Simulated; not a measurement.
# O, PBE: a self-consistent calculation at fixed positions

Program: an electronic-structure code (development build), plane waves with its own PAW datasets. The system is an isolated atom, molecule or cluster in a periodic box.

## Input

Lengths are in Å, energies in eV and positions fractional. Keys for the starting density, mixing and convergence are left out.

```yaml
crystal:
  lattice:
    - [5.275641, 0.0, 0.0]
    - [0.0, 7.751656, 0.0]
    - [0.0, 0.0, 5.448702]
  atoms:
    - { symbol: O, position: [0.405942, 0.734797, 0.214644] }
kpoints:
  mp_grid: { grid: [1, 1, 1], shift: [0.0, 0.0, 0.0] }
magnetization:
  spin_polarized: false
scf:
  occupations: { method: fermi_dirac }
  lower_state_search: "off"
hamiltonian:
  pseudopotentials: { kind: paw }
  xc: pbe
basis:
  ecutwfc: 420
```

## Result

- Free energy: -560.3154 eV per cell, -560.3154 eV per atom (its zero depends on the PAW datasets)
- Energy extrapolated to zero smearing: -560.1245 eV per cell
- Valence electrons: 6
- k-points at the start of the run: 1
- Spin: not polarised

Electrons near each atom are the smooth valence density's integral over a sphere (radii in Å: O 0.95). The spheres may overlap, only waves up to 11 Å⁻¹ are summed, and the values aren't ionic charges.

| Atom | Electrons |
|---|---|
| O 1 | 5.01 |

Long-wave Fourier components of the smooth valence density, as its integral over the cell times exp(-iG·r), in electrons:

| h k l | d, Å | Re | Im |
|---|---|---|---|
| 0 1 0 | 7.752 | -0.54 | 5.63 |
| 0 0 1 | 5.449 | 1.18 | -5.21 |
| 1 0 0 | 5.276 | -4.40 | -2.95 |
| 0 1 1 | 4.458 | 4.80 | 1.58 |
| 0 1 -1 | 4.458 | -5.01 | 0.64 |
| 1 1 0 | 4.361 | 3.18 | -3.88 |
| 1 -1 0 | 4.361 | -2.38 | 4.41 |
| 0 2 0 | 3.876 | -4.70 | -0.91 |
| 1 0 1 | 3.790 | -3.45 | 3.26 |
| 1 0 -1 | 3.790 | 1.71 | -4.43 |
| 1 1 1 | 3.405 | -2.77 | -3.55 |
| 1 1 -1 | 3.405 | 4.03 | 2.02 |
| 1 -1 1 | 3.405 | 3.39 | 2.96 |
| 1 -1 -1 | 3.405 | -4.34 | -1.22 |

This state isn't known to be the ground state.
